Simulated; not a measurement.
# Ag2Fe2S4, r2SCAN: a self-consistent calculation at fixed positions

Program: an electronic-structure code (development build), plane waves with its own PAW datasets. The cell matches entry 9004979 of the Crystallography Open Database, at 0.971 times its volume per atom.

## Input

Lengths are in Å, energies in eV and positions fractional. Keys for the starting density, mixing and convergence are left out.

```yaml
crystal:
  lattice:
    - [0.0, 5.383339, 0.0]
    - [5.383339, 0.0, 0.0]
    - [2.691669, 2.691669, -5.370319]
  atoms:
    - { symbol: Ag, position: [0.0, 0.0, 0.0] }
    - { symbol: Ag, position: [0.75, 0.25, 0.5] }
    - { symbol: Fe, position: [0.5, 0.5, 0.0] }
    - { symbol: Fe, position: [0.25, 0.75, 0.5] }
    - { symbol: S, position: [0.375, 0.4107, 0.75] }
    - { symbol: S, position: [0.5893, 0.125, 0.25] }
    - { symbol: S, position: [0.875, 0.8393, 0.75] }
    - { symbol: S, position: [0.1607, 0.625, 0.25] }
kpoints:
  mp_grid: { grid: [4, 4, 4], shift: [0.0, 0.0, 0.0] }
magnetization:
  spin_polarized: false
scf:
  occupations: { method: fermi_dirac, width: 0.0145 }
  lower_state_search: "off"
hamiltonian:
  pseudopotentials: { kind: paw }
  xc: r2scan
basis:
  ecutwfc: 500
```

## Result

- Free energy: -27803.2521 eV per cell, -3475.4065 eV per atom (its zero depends on the PAW datasets)
- Energy extrapolated to zero smearing: -27803.2495 eV per cell
- Valence electrons: 94
- k-points at the start of the run: 13
- Spin: not polarised

Electrons near each atom are the smooth valence density's integral over a sphere (radii in Å: Ag 1.40, Fe 1.40, S 1.32). The spheres may overlap, only waves up to 11 Å⁻¹ are summed, and the values aren't ionic charges.

| Atom | Electrons |
|---|---|
| Ag 1 | 18.19 |
| Ag 2 | 18.19 |
| Fe 3 | 15.94 |
| Fe 4 | 15.94 |
| S 5 | 5.50 |
| S 6 | 5.50 |
| S 7 | 5.50 |
| S 8 | 5.50 |

Long-wave Fourier components of the smooth valence density, as its integral over the cell times exp(-iG·r), in electrons:

| h k l | d, Å | Re | Im |
|---|---|---|---|
| 0 1 1 | 4.813 | 0.80 | 0.80 |
| 1 0 1 | 4.813 | 0.80 | -0.80 |
| 0 1 0 | 4.813 | 0.80 | -0.80 |
| 1 0 0 | 4.813 | 0.80 | 0.80 |
| 1 -1 1 | 3.106 | 49.0 | 10.7 |
| 1 -1 -1 | 3.106 | 49.0 | -10.7 |
| 1 1 0 | 3.106 | 49.0 | 10.7 |
| 1 1 2 | 3.106 | 49.0 | -10.7 |
| 0 1 2 | 2.981 | 2.06 | -2.06 |
| 1 0 2 | 2.981 | 2.06 | 2.06 |
| 0 1 -1 | 2.981 | 2.06 | 2.06 |
| 1 0 -1 | 2.981 | 2.06 | -2.06 |
| 0 2 1 | 2.692 | 36.6 | 0.00 |
| 2 0 1 | 2.692 | 36.6 | 0.00 |

This state isn't known to be the ground state.
